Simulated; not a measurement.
# Ag6Te4Rb2, PBE: a self-consistent calculation at fixed positions

Program: an electronic-structure code (development build), plane waves with its own PAW datasets. The cell is a known structure type with other elements put in, then strained and with its atoms displaced. It was generated, and needn't be a real material.

## Input

Lengths are in Å, energies in eV and positions fractional. Keys for the starting density, mixing and convergence are left out.

```yaml
crystal:
  lattice:
    - [0.009654, 4.561978, -0.043276]
    - [8.610898, -2.262748, 0.048928]
    - [3.6879, 0.087341, -8.343414]
  atoms:
    - { symbol: Ag, position: [0.066727, 0.112283, 0.584181] }
    - { symbol: Ag, position: [0.943003, 0.890008, 0.399395] }
    - { symbol: Te, position: [0.527303, 0.034638, 0.789664] }
    - { symbol: Te, position: [0.474492, 0.953317, 0.241786] }
    - { symbol: Ag, position: [0.554228, 0.180305, 0.355786] }
    - { symbol: Ag, position: [0.429215, 0.805411, 0.650178] }
    - { symbol: Ag, position: [0.690154, 0.365179, 0.562989] }
    - { symbol: Ag, position: [0.345526, 0.609454, 0.420831] }
    - { symbol: Te, position: [0.212493, 0.38394, 0.294549] }
    - { symbol: Te, position: [0.802839, 0.609893, 0.686381] }
    - { symbol: Rb, position: [0.168486, 0.265123, 0.960166] }
    - { symbol: Rb, position: [0.896534, 0.702706, 0.046862] }
kpoints:
  mp_grid: { grid: [4, 3, 2], shift: [0.0, 0.5, 0.0] }
magnetization:
  spin_polarized: false
scf:
  occupations: { method: methfessel_paxton, width: 0.0483 }
  lower_state_search: "off"
hamiltonian:
  pseudopotentials: { kind: paw }
  xc: pbe
basis:
  ecutwfc: 420
```

## Result

- Free energy: -80001.4621 eV per cell, -6666.7885 eV per atom (its zero depends on the PAW datasets)
- Energy extrapolated to zero smearing: -80001.4621 eV per cell
- Valence electrons: 196
- k-points at the start of the run: 14
- Spin: not polarised

Electrons near each atom are the smooth valence density's integral over a sphere (radii in Å: Ag 1.40, Te 1.40, Rb 1.40). The spheres may overlap, only waves up to 11 Å⁻¹ are summed, and the values aren't ionic charges.

| Atom | Electrons |
|---|---|
| Ag 1 | 18.06 |
| Ag 2 | 18.17 |
| Te 3 | 14.18 |
| Te 4 | 14.31 |
| Ag 5 | 18.19 |
| Ag 6 | 18.07 |
| Ag 7 | 18.03 |
| Ag 8 | 18.05 |
| Te 9 | 14.24 |
| Te 10 | 14.19 |
| Rb 11 | 7.46 |
| Rb 12 | 7.46 |

Long-wave Fourier components of the smooth valence density, as its integral over the cell times exp(-iG·r), in electrons:

| h k l | d, Å | Re | Im |
|---|---|---|---|
| 0 0 1 | 8.354 | -73.9 | -4.10 |
| 0 1 0 | 7.891 | 18.5 | -1.28 |
| 0 1 1 | 7.410 | -8.91 | 1.57 |
| 0 1 -1 | 4.847 | 9.47 | 1.25 |
| 0 1 2 | 4.517 | -7.03 | 0.71 |
| 1 -1 0 | 4.386 | -8.06 | -1.06 |
| 1 0 0 | 4.378 | -23.9 | -2.52 |
| 0 2 1 | 4.295 | 18.4 | -3.19 |
| 0 0 2 | 4.177 | -8.39 | 5.31 |
| 1 0 1 | 4.102 | -11.4 | -1.23 |
| 1 -1 -1 | 4.042 | -14.0 | 3.51 |
| 0 2 0 | 3.946 | -1.05 | -2.19 |
| 1 -1 1 | 3.743 | 5.60 | -4.63 |
| 0 2 2 | 3.705 | -17.9 | 2.80 |

This state isn't known to be the ground state.
